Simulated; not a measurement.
# H8Cl2N3CoZn, r2SCAN: a self-consistent calculation at fixed positions

Program: an electronic-structure code (development build), plane waves with its own PAW datasets. The cell is a crystal's, with a point defect. It was generated, and needn't be a real material.

## Input

Lengths are in Å, energies in eV and positions fractional. Keys for the starting density, mixing and convergence are left out.

```yaml
crystal:
  lattice:
    - [4.617814, 4.045958, -0.048881]
    - [4.686801, -4.124266, 0.120732]
    - [1.112674, 0.075586, -4.119371]
  atoms:
    - { symbol: H, position: [0.325336, 0.001712, 0.467625] }
    - { symbol: H, position: [0.006297, 0.6779, 0.523611] }
    - { symbol: H, position: [0.679352, 0.996225, 0.530487] }
    - { symbol: H, position: [0.992297, 0.327474, 0.468779] }
    - { symbol: Cl, position: [0.285228, 0.285481, 0.008163] }
    - { symbol: Cl, position: [0.709601, 0.710487, 0.009068] }
    - { symbol: "N", position: [0.253493, 0.845919, 0.626059] }
    - { symbol: "N", position: [0.140693, 0.759624, 0.385383] }
    - { symbol: Co, position: [0.766855, 0.141374, 0.386442] }
    - { symbol: "N", position: [0.854269, 0.246645, 0.623207] }
    - { symbol: H, position: [0.390536, 0.733636, 0.66309] }
    - { symbol: H, position: [0.264567, 0.612221, 0.326015] }
    - { symbol: H, position: [0.61346, 0.267718, 0.329988] }
    - { symbol: H, position: [0.742513, 0.382576, 0.676189] }
    - { symbol: Zn, position: [0.99826, 0.999893, 0.996962] }
kpoints:
  mp_grid: { grid: [3, 3, 4], shift: [0.0, 0.5, 0.5] }
magnetization:
  spin_polarized: false
scf:
  occupations: { method: fermi_dirac, width: 0.0107 }
  lower_state_search: "off"
hamiltonian:
  pseudopotentials: { kind: paw }
  xc: r2scan
total_charge: 1
basis:
  ecutwfc: 500
```

## Result

- Free energy: -11906.2476 eV per cell, -793.7498 eV per atom (its zero depends on the PAW datasets)
- Energy extrapolated to zero smearing: -11906.2446 eV per cell
- Valence electrons: 65
- k-points at the start of the run: 18
- Spin: not polarised

Electrons near each atom are the smooth valence density's integral over a sphere (radii in Å: H 0.66, Cl 1.28, N 1.02, Co 1.39, Zn 1.40). The spheres may overlap, only waves up to 11 Å⁻¹ are summed, and the values aren't ionic charges.

| Atom | Electrons |
|---|---|
| H 1 | 0.72 |
| H 2 | 0.91 |
| H 3 | 1.09 |
| H 4 | 0.82 |
| Cl 5 | 6.08 |
| Cl 6 | 6.08 |
| N 7 | 5.15 |
| N 8 | 5.16 |
| Co 9 | 18.68 |
| N 10 | 5.62 |
| H 11 | 0.89 |
| H 12 | 0.75 |
| H 13 | 0.97 |
| H 14 | 0.88 |
| Zn 15 | 11.18 |

Long-wave Fourier components of the smooth valence density, as its integral over the cell times exp(-iG·r), in electrons:

| h k l | d, Å | Re | Im |
|---|---|---|---|
| 0 1 0 | 6.129 | 20.2 | -8.36 |
| 1 0 0 | 5.967 | 14.4 | 11.1 |
| 1 1 0 | 4.500 | 23.7 | 5.49 |
| 0 0 1 | 4.125 | -4.12 | -6.71 |
| 1 -1 0 | 4.082 | -3.15 | 7.74 |
| 1 0 1 | 3.760 | 9.57 | -8.41 |
| 0 1 1 | 3.672 | -5.99 | 1.97 |
| 1 1 1 | 3.518 | -2.91 | -9.04 |
| 0 1 -1 | 3.217 | 3.11 | 9.27 |
| 1 0 -1 | 3.116 | -3.87 | -6.84 |
| 0 2 0 | 3.065 | -9.18 | -9.07 |
| 2 0 0 | 2.984 | -15.4 | 2.60 |
| 1 -1 1 | 2.963 | 33.0 | -1.92 |
| 1 -1 -1 | 2.844 | 24.2 | -8.41 |

This state isn't known to be the ground state.
